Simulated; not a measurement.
# Cl6Tl2Pb2, a composed functional: a self-consistent calculation at fixed positions

Program: an electronic-structure code (development build), plane waves with its own PAW datasets. The cell is a known structure type with other elements put in, at an estimated volume. It was generated, and needn't be a real material.

## Input

Lengths are in Å, energies in eV and positions fractional. Keys for the starting density, mixing and convergence are left out.

```yaml
crystal:
  lattice:
    - [4.210044, 0.0, 0.0]
    - [2.105022, -6.774757, 0.0]
    - [0.0, 0.0, -10.793186]
  atoms:
    - { symbol: Cl, position: [0.9224, 0.1552, 0.75] }
    - { symbol: Cl, position: [0.0776, 0.8448, 0.25] }
    - { symbol: Tl, position: [0.2489, 0.5022, 0.75] }
    - { symbol: Tl, position: [0.7511, 0.4978, 0.25] }
    - { symbol: Cl, position: [0.6436, 0.7128, 0.9435] }
    - { symbol: Cl, position: [0.3564, 0.2872, 0.4435] }
    - { symbol: Cl, position: [0.3564, 0.2872, 0.0565] }
    - { symbol: Cl, position: [0.6436, 0.7128, 0.5565] }
    - { symbol: Pb, position: [0.0, 0.0, 0.0] }
    - { symbol: Pb, position: [0.0, 0.0, 0.5] }
kpoints:
  mp_grid: { grid: [3, 2, 1], shift: [0, 0, 0] }
magnetization:
  spin_polarized: false
scf:
  occupations: { method: fermi_dirac }
hamiltonian:
  pseudopotentials: { kind: paw }
  xc:
    exchange: pbe
    correlation: pbe
    exx: [{ coeff: 0.376, omega: 1.049 }, { coeff: 0.041 }]
basis:
  ecutwfc: 420
```

## Result

The hybrid ran on the mesh above. Its free energy and density were then corrected to a 5×3×2 mesh, by adding the change that a PBE run showed between the two meshes.

- Free energy: -53209.1771 eV per cell, -5320.9177 eV per atom (its zero depends on the PAW datasets)
- Valence electrons: 96
- k-points at the start of the run: 4
- Spin: not polarised

Electrons near each atom are the smooth valence density's integral over a sphere (radii in Å: Cl 1.28, Tl 1.40, Pb 1.40). The spheres may overlap, only waves up to 11 Å⁻¹ are summed, and the values aren't ionic charges.

| Atom | Electrons |
|---|---|
| Cl 1 | 6.20 |
| Cl 2 | 6.20 |
| Tl 3 | 11.11 |
| Tl 4 | 11.11 |
| Cl 5 | 6.19 |
| Cl 6 | 6.19 |
| Cl 7 | 6.19 |
| Cl 8 | 6.19 |
| Pb 9 | 11.75 |
| Pb 10 | 11.75 |

Long-wave Fourier components of the smooth valence density, as the integral over the cell of the density times exp(-iG·r), in electrons:

| h k l | d, Å | Re | Im |
|---|---|---|---|
| 0 1 0 | 6.775 | 2.71 | 0.00 |
| 0 1 1 | 5.738 | 1.47 | 0.00 |
| 0 1 -1 | 5.738 | -1.47 | 0.00 |
| 0 0 2 | 5.397 | 7.26 | 0.00 |
| 0 1 2 | 4.221 | 28.4 | 0.00 |
| 0 1 -2 | 4.221 | 28.4 | 0.00 |
| 1 0 0 | 4.020 | 15.4 | 0.00 |
| 1 1 0 | 4.020 | 15.4 | 0.00 |
| 1 0 1 | 3.768 | 7.59 | 0.00 |
| 1 0 -1 | 3.768 | -7.59 | 0.00 |
| 1 1 1 | 3.768 | -7.59 | 0.00 |
| 1 1 -1 | 3.768 | 7.59 | 0.00 |
| 0 2 0 | 3.387 | 14.4 | 0.00 |
| 0 2 1 | 3.232 | 10.1 | 0.00 |

This state isn't known to be the ground state.
